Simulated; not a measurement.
# Si2Pd2Th, r2SCANh: a self-consistent calculation at fixed positions

Program: an electronic-structure code (development build), plane waves with its own PAW datasets. The cell is a known structure type with other elements put in, at an estimated volume. It was generated, and needn't be a real material.

## Input

Lengths are in Å, energies in eV and positions fractional. Keys for the starting density, mixing and convergence are left out.

```yaml
crystal:
  lattice:
    - [0.0, 4.181454, 0.0]
    - [4.181454, 0.0, 0.0]
    - [2.090727, 2.090727, -4.807527]
  atoms:
    - { symbol: Si, position: [0.375, 0.375, 0.25] }
    - { symbol: Si, position: [0.625, 0.625, 0.75] }
    - { symbol: Pd, position: [0.75, 0.25, 0.5] }
    - { symbol: Pd, position: [0.25, 0.75, 0.5] }
    - { symbol: Th, position: [0.0, 0.0, 0.0] }
kpoints:
  mp_grid: { grid: [3, 3, 3], shift: [0, 0, 0] }
magnetization:
  spin_polarized: false
scf:
  occupations: { method: fermi_dirac }
hamiltonian:
  pseudopotentials: { kind: paw }
  xc: r2scanh
basis:
  ecutwfc: 500
```

## Result

The hybrid ran on the mesh above. Its free energy and density were then corrected to a 5×5×4 mesh, by adding the change that an r2SCAN run showed between the two meshes.

- Free energy: -28496.5232 eV per cell, -5699.3046 eV per atom (its zero depends on the PAW datasets)
- Valence electrons: 56
- k-points at the start of the run: 6
- Spin: not polarised

Electrons near each atom are the smooth valence density's integral over a sphere (radii in Å: Si 1.40, Pd 1.40, Th 1.40). The spheres may overlap, only waves up to 11 Å⁻¹ are summed, and the values aren't ionic charges.

| Atom | Electrons |
|---|---|
| Si 1 | 3.86 |
| Si 2 | 3.86 |
| Pd 3 | 17.77 |
| Pd 4 | 17.77 |
| Th 5 | 8.50 |

Long-wave Fourier components of the smooth valence density, as its integral over the cell times exp(-iG·r), in electrons:

| h k l | d, Å | Re | Im |
|---|---|---|---|
| 0 0 1 | 4.808 | -22.7 | 0.00 |
| 0 1 0 | 3.834 | 3.06 | 0.00 |
| 0 1 1 | 3.834 | 3.06 | 0.00 |
| 1 0 0 | 3.834 | 3.06 | 0.00 |
| 1 0 1 | 3.834 | 3.06 | 0.00 |
| 1 1 1 | 2.957 | -17.5 | 0.00 |
| 1 -1 0 | 2.957 | -17.5 | 0.00 |
| 0 1 2 | 2.544 | 3.28 | 0.00 |
| 0 1 -1 | 2.544 | 3.28 | 0.00 |
| 1 0 2 | 2.544 | 3.28 | 0.00 |
| 1 0 -1 | 2.544 | 3.28 | 0.00 |
| 1 1 0 | 2.518 | 22.3 | 0.00 |
| 1 1 2 | 2.518 | 22.3 | 0.00 |
| 1 -1 1 | 2.518 | 22.3 | 0.00 |

This state isn't known to be the ground state.
